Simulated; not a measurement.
# K3BaI4, PBE: a self-consistent calculation at fixed positions

Program: an electronic-structure code (development build), plane waves with its own PAW datasets. The cell is a crystal's, with a point defect. It was generated, and needn't be a real material.

## Input

Lengths are in Å, energies in eV and positions fractional. Keys for the starting density, mixing and convergence are left out.

```yaml
crystal:
  lattice:
    - [-6.958587, -0.101034, -0.084719]
    - [0.084719, -0.021068, 6.979689]
    - [3.622687, 7.119898, 3.511136]
  atoms:
    - { symbol: K, position: [0.00196, 0.999908, 0.007407] }
    - { symbol: Ba, position: [0.492752, 0.438484, 0.024123] }
    - { symbol: K, position: [0.769659, 0.726424, 0.498691] }
    - { symbol: K, position: [0.271818, 0.213838, 0.508663] }
    - { symbol: I, position: [0.765094, 0.225335, 0.523533] }
    - { symbol: I, position: [0.235983, 0.789226, 0.483528] }
    - { symbol: I, position: [0.017239, 0.491836, 0.018304] }
    - { symbol: I, position: [0.470612, 0.023151, 0.999104] }
kpoints:
  mp_grid: { grid: [3, 3, 3], shift: [0.0, 0.0, 0.5] }
magnetization:
  spin_polarized: false
scf:
  occupations: { method: fermi_dirac }
  lower_state_search: "off"
hamiltonian:
  pseudopotentials: { kind: paw }
  xc: pbe
total_charge: 2
basis:
  ecutwfc: 420
```

## Result

- Free energy: -40635.4238 eV per cell, -5079.4280 eV per atom (its zero depends on the PAW datasets)
- Energy extrapolated to zero smearing: -40635.2748 eV per cell
- Valence electrons: 103
- k-points at the start of the run: 14
- Spin: not polarised

Electrons near each atom are the smooth valence density's integral over a sphere (radii in Å: K 1.40, Ba 1.40, I 1.40). The spheres may overlap, only waves up to 11 Å⁻¹ are summed, and the values aren't ionic charges.

| Atom | Electrons |
|---|---|
| K 1 | 7.82 |
| Ba 2 | 7.31 |
| K 3 | 7.80 |
| K 4 | 7.83 |
| I 5 | 15.03 |
| I 6 | 15.03 |
| I 7 | 15.06 |
| I 8 | 15.11 |

Long-wave Fourier components of the smooth valence density, as its integral over the cell times exp(-iG·r), in electrons:

| h k l | d, Å | Re | Im |
|---|---|---|---|
| 0 0 1 | 7.078 | 0.05 | -2.19 |
| 1 0 -1 | 6.315 | 1.25 | -3.71 |
| 0 1 0 | 6.275 | 7.20 | -5.88 |
| 0 1 1 | 6.243 | -2.04 | -3.06 |
| 1 0 0 | 6.172 | 3.04 | -4.78 |
| 1 -1 -1 | 4.987 | 0.10 | 1.03 |
| 1 1 0 | 4.867 | -1.43 | 0.67 |
| 1 -1 -2 | 4.108 | -26.0 | -10.2 |
| 1 1 -1 | 4.057 | -26.4 | 3.67 |
| 1 -1 0 | 4.046 | -25.1 | -8.88 |
| 1 1 1 | 3.965 | -25.8 | 4.84 |
| 1 0 -2 | 3.958 | -1.76 | -2.12 |
| 0 1 -1 | 3.921 | -6.85 | -6.24 |
| 0 1 2 | 3.897 | -0.28 | -0.43 |

This state isn't known to be the ground state.
